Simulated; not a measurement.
# F2O2Cl2Pb4, r2SCAN: a self-consistent calculation at fixed positions

Program: an electronic-structure code (development build), plane waves with its own PAW datasets. The cell is strained, with displaced atoms. It was generated, and needn't be a real material.

## Input

Lengths are in Å, energies in eV and positions fractional. Keys for the starting density, mixing and convergence are left out.

```yaml
crystal:
  lattice:
    - [-5.633415, 0.108151, -0.030095]
    - [0.107677, -5.615511, 0.014488]
    - [-0.021031, 2.791893, 6.137009]
  atoms:
    - { symbol: F, position: [0.487754, 0.22734, 0.521796] }
    - { symbol: F, position: [0.501044, 0.755332, 0.547841] }
    - { symbol: O, position: [0.964008, 0.27657, 0.488208] }
    - { symbol: O, position: [0.025619, 0.750751, 0.493496] }
    - { symbol: Cl, position: [0.766554, 0.25761, 0.002393] }
    - { symbol: Cl, position: [0.208735, 0.722895, 0.005544] }
    - { symbol: Pb, position: [0.739573, 0.924924, 0.30451] }
    - { symbol: Pb, position: [0.213307, 0.386401, 0.313014] }
    - { symbol: Pb, position: [0.767468, 0.612842, 0.713925] }
    - { symbol: Pb, position: [0.225104, 0.097972, 0.690369] }
kpoints:
  mp_grid: { grid: [3, 4, 3], shift: [0.0, 0.5, 0.5] }
magnetization:
  spin_polarized: false
scf:
  occupations: { method: gaussian, width: 0.0109 }
  lower_state_search: "off"
hamiltonian:
  pseudopotentials: { kind: paw }
  xc: r2scan
basis:
  ecutwfc: 500
```

## Result

- Free energy: -52612.3015 eV per cell, -5261.2301 eV per atom (its zero depends on the PAW datasets)
- Energy extrapolated to zero smearing: -52612.3015 eV per cell
- Valence electrons: 96
- k-points at the start of the run: 18
- Spin: not polarised

Electrons near each atom are the smooth valence density's integral over a sphere (radii in Å: F 0.96, O 0.95, Cl 1.28, Pb 1.40). The spheres may overlap, only waves up to 11 Å⁻¹ are summed, and the values aren't ionic charges.

| Atom | Electrons |
|---|---|
| F 1 | 6.80 |
| F 2 | 6.76 |
| O 3 | 5.79 |
| O 4 | 5.72 |
| Cl 5 | 6.21 |
| Cl 6 | 6.21 |
| Pb 7 | 11.89 |
| Pb 8 | 12.05 |
| Pb 9 | 11.94 |
| Pb 10 | 12.03 |

Long-wave Fourier components of the smooth valence density, as its integral over the cell times exp(-iG·r), in electrons:

| h k l | d, Å | Re | Im |
|---|---|---|---|
| 0 0 1 | 6.144 | -27.2 | 2.39 |
| 1 0 0 | 5.630 | 4.82 | 0.34 |
| 0 1 0 | 5.114 | 1.04 | -1.26 |
| 0 1 -1 | 5.096 | 1.14 | 2.67 |
| 1 0 -1 | 4.173 | 2.09 | 4.23 |
| 1 0 1 | 4.129 | 1.92 | -0.34 |
| 1 -1 0 | 3.862 | 7.03 | 1.92 |
| 1 -1 1 | 3.837 | 15.8 | 2.46 |
| 1 1 -1 | 3.722 | -10.3 | 0.47 |
| 1 1 0 | 3.714 | -14.3 | -0.20 |
| 0 1 1 | 3.316 | -5.42 | 0.63 |
| 0 1 -2 | 3.301 | -4.00 | 0.97 |
| 0 0 2 | 3.072 | 2.41 | -2.17 |
| 1 -1 -1 | 2.897 | -30.7 | -4.18 |

This state isn't known to be the ground state.
